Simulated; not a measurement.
# IrCd2Na3O6, PBE: a self-consistent calculation at fixed positions

Program: an electronic-structure code (development build), plane waves with its own PAW datasets. The cell is strained, with displaced atoms. It was generated, and needn't be a real material.

## Input

Lengths are in Å, energies in eV and positions fractional. Keys for the starting density, mixing and convergence are left out.

```yaml
crystal:
  lattice:
    - [2.862429, 4.946344, 0.001702]
    - [2.869554, -4.950468, -0.016472]
    - [1.978683, -0.011348, -5.455514]
  atoms:
    - { symbol: Ir, position: [0.014945, 0.049768, 0.986093] }
    - { symbol: Cd, position: [0.611105, 0.282216, 0.030932] }
    - { symbol: Cd, position: [0.308006, 0.664296, 0.047544] }
    - { symbol: Na, position: [0.508566, 0.526153, 0.436368] }
    - { symbol: Na, position: [0.826667, 0.175012, 0.49958] }
    - { symbol: Na, position: [0.157597, 0.89594, 0.518492] }
    - { symbol: O, position: [0.666734, 0.977021, 0.190052] }
    - { symbol: O, position: [0.059865, 0.365683, 0.751385] }
    - { symbol: O, position: [0.371131, 0.060379, 0.801157] }
    - { symbol: O, position: [0.927677, 0.637218, 0.195155] }
    - { symbol: O, position: [0.830353, 0.875709, 0.742224] }
    - { symbol: O, position: [0.204407, 0.167433, 0.227124] }
kpoints:
  mp_grid: { grid: [4, 4, 4], shift: [0.0, 0.0, 0.0] }
magnetization:
  spin_polarized: false
scf:
  occupations: { method: fermi_dirac }
  lower_state_search: "off"
hamiltonian:
  pseudopotentials: { kind: paw }
  xc: pbe
basis:
  ecutwfc: 420
```

## Result

- Free energy: -36304.2384 eV per cell, -3025.3532 eV per atom (its zero depends on the PAW datasets)
- Energy extrapolated to zero smearing: -36304.1090 eV per cell
- Valence electrons: 120
- k-points at the start of the run: 36
- Spin: not polarised

Electrons near each atom are the smooth valence density's integral over a sphere (radii in Å: Ir 1.40, Cd 1.40, Na 1.40, O 0.95). The spheres may overlap, only waves up to 11 Å⁻¹ are summed, and the values aren't ionic charges.

| Atom | Electrons |
|---|---|
| Ir 1 | 16.47 |
| Cd 2 | 19.00 |
| Cd 3 | 18.74 |
| Na 4 | 8.40 |
| Na 5 | 8.65 |
| Na 6 | 8.85 |
| O 7 | 5.74 |
| O 8 | 5.61 |
| O 9 | 5.63 |
| O 10 | 5.59 |
| O 11 | 5.62 |
| O 12 | 5.73 |

Long-wave Fourier components of the smooth valence density, as its integral over the cell times exp(-iG·r), in electrons:

| h k l | d, Å | Re | Im |
|---|---|---|---|
| 0 0 1 | 5.450 | 30.7 | -8.83 |
| 1 -1 0 | 4.948 | 0.62 | 0.83 |
| 0 1 0 | 4.729 | 12.5 | -9.01 |
| 1 0 0 | 4.729 | 2.27 | -4.49 |
| 0 1 1 | 4.271 | 4.05 | 3.49 |
| 1 0 1 | 4.260 | -5.24 | 3.13 |
| 1 -1 -1 | 3.670 | -6.80 | -2.01 |
| 1 -1 1 | 3.657 | -9.20 | 1.37 |
| 1 0 -1 | 3.136 | -7.07 | -12.9 |
| 0 1 -1 | 3.132 | -2.99 | -11.3 |
| 1 1 1 | 2.830 | 11.3 | 4.17 |
| 1 -2 0 | 2.813 | 17.2 | -4.27 |
| 2 -1 0 | 2.813 | 12.4 | 5.78 |
| 0 1 2 | 2.749 | 2.53 | -3.71 |

This state isn't known to be the ground state.
